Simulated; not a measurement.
# Ru2Ba2, PBE: a self-consistent calculation at fixed positions

Program: an electronic-structure code (development build), plane waves with its own PAW datasets. The cell is a known structure type with other elements put in, then strained and with its atoms displaced. It was generated, and needn't be a real material.

## Input

Lengths are in Å, energies in eV and positions fractional. Keys for the starting density, mixing and convergence are left out.

```yaml
crystal:
  lattice:
    - [2.507909, 4.266466, -0.000342]
    - [-2.511592, 4.268592, 0.0314]
    - [-0.034021, 0.019219, 5.561533]
  atoms:
    - { symbol: Ru, position: [0.056633, 0.935695, 0.995983] }
    - { symbol: Ru, position: [0.952853, 0.009424, 0.431468] }
    - { symbol: Ba, position: [0.368467, 0.371747, 0.23599] }
    - { symbol: Ba, position: [0.735034, 0.613775, 0.718756] }
kpoints:
  mp_grid: { grid: [4, 4, 3], shift: [0.5, 0.5, 0.5] }
magnetization:
  spin_polarized: false
scf:
  occupations: { method: fermi_dirac }
  lower_state_search: "off"
hamiltonian:
  pseudopotentials: { kind: paw }
  xc: pbe
basis:
  ecutwfc: 420
```

## Result

- Free energy: -23653.2265 eV per cell, -5913.3066 eV per atom (its zero depends on the PAW datasets)
- Energy extrapolated to zero smearing: -23653.1015 eV per cell
- Valence electrons: 52
- k-points at the start of the run: 24
- Spin: not polarised

Electrons near each atom are the smooth valence density's integral over a sphere (radii in Å: Ru 1.40, Ba 1.40). The spheres may overlap, only waves up to 11 Å⁻¹ are summed, and the values aren't ionic charges.

| Atom | Electrons |
|---|---|
| Ru 1 | 15.05 |
| Ru 2 | 15.10 |
| Ba 3 | 7.56 |
| Ba 4 | 7.45 |

Long-wave Fourier components of the smooth valence density, as its integral over the cell times exp(-iG·r), in electrons:

| h k l | d, Å | Re | Im |
|---|---|---|---|
| 0 0 1 | 5.561 | 0.51 | -5.55 |
| 0 1 0 | 4.328 | 15.7 | 3.80 |
| 1 0 0 | 4.325 | 19.2 | 0.77 |
| 1 1 0 | 4.267 | 20.8 | 4.57 |
| 0 1 1 | 3.439 | -5.73 | -0.46 |
| 1 0 -1 | 3.426 | 6.44 | -6.14 |
| 1 0 1 | 3.402 | -5.27 | -9.31 |
| 1 1 1 | 3.397 | 10.3 | -6.94 |
| 0 1 -1 | 3.392 | 6.59 | 8.47 |
| 1 1 -1 | 3.374 | -6.89 | 5.48 |
| 0 0 2 | 2.781 | 9.29 | 5.66 |
| 1 -1 0 | 2.510 | 17.0 | -4.24 |
| 1 2 0 | 2.476 | 18.4 | 3.90 |
| 2 1 0 | 2.474 | 17.8 | -0.84 |

This state isn't known to be the ground state.
